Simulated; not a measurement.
# Rb2Zn2S2O2, LDA: a self-consistent calculation at fixed positions

Program: an electronic-structure code (development build), plane waves with its own PAW datasets. The cell is a known structure type with other elements put in, at an estimated volume. It was generated, and needn't be a real material.

## Input

Lengths are in Å, energies in eV and positions fractional. Keys for the starting density, mixing and convergence are left out.

```yaml
crystal:
  lattice:
    - [4.112205, 0.0, 0.0]
    - [2.056102, -6.670877, 0.0]
    - [0.0, 0.0, -6.349583]
  atoms:
    - { symbol: Rb, position: [0.39205, 0.2159, 0.75] }
    - { symbol: Rb, position: [0.60795, 0.7841, 0.25] }
    - { symbol: Zn, position: [0.09778, 0.80444, 0.75] }
    - { symbol: Zn, position: [0.90222, 0.19556, 0.25] }
    - { symbol: S, position: [0.69394, 0.61212, 0.75] }
    - { symbol: S, position: [0.30606, 0.38788, 0.25] }
    - { symbol: O, position: [0.0, 0.0, 0.0] }
    - { symbol: O, position: [0.0, 0.0, 0.5] }
kpoints:
  mp_grid: { grid: [5, 3, 3], shift: [0.0, 0.0, 0.0] }
magnetization:
  spin_polarized: false
scf:
  occupations: { method: fermi_dirac, width: 0.0204 }
  lower_state_search: "off"
hamiltonian:
  pseudopotentials: { kind: paw }
  xc: lda
basis:
  ecutwfc: 420
```

## Result

- Free energy: -15684.6965 eV per cell, -1960.5871 eV per atom (its zero depends on the PAW datasets)
- Energy extrapolated to zero smearing: -15684.6832 eV per cell
- Valence electrons: 66
- k-points at the start of the run: 16
- Spin: not polarised

Electrons near each atom are the smooth valence density's integral over a sphere (radii in Å: Rb 1.40, Zn 1.40, S 1.32, O 0.95). The spheres may overlap, only waves up to 11 Å⁻¹ are summed, and the values aren't ionic charges.

| Atom | Electrons |
|---|---|
| Rb 1 | 7.45 |
| Rb 2 | 7.45 |
| Zn 3 | 11.33 |
| Zn 4 | 11.33 |
| S 5 | 5.13 |
| S 6 | 5.13 |
| O 7 | 5.46 |
| O 8 | 5.46 |

Long-wave Fourier components of the smooth valence density, as its integral over the cell times exp(-iG·r), in electrons:

| h k l | d, Å | Re | Im |
|---|---|---|---|
| 0 1 0 | 6.671 | 14.2 | 0.00 |
| 0 1 1 | 4.599 | -12.2 | 0.00 |
| 0 1 -1 | 4.599 | 12.2 | 0.00 |
| 1 0 0 | 3.930 | 14.5 | 0.00 |
| 1 1 0 | 3.930 | 14.5 | 0.00 |
| 1 0 1 | 3.342 | 10.3 | 0.00 |
| 1 0 -1 | 3.342 | -10.3 | 0.00 |
| 1 1 1 | 3.342 | -10.3 | 0.00 |
| 1 1 -1 | 3.342 | 10.3 | 0.00 |
| 0 2 0 | 3.335 | -11.8 | 0.00 |
| 0 0 2 | 3.175 | -22.5 | 0.00 |
| 1 2 0 | 3.019 | 12.8 | 0.00 |
| 1 -1 0 | 3.019 | 12.7 | 0.00 |
| 0 2 1 | 2.953 | -2.06 | 0.00 |

This state isn't known to be the ground state.
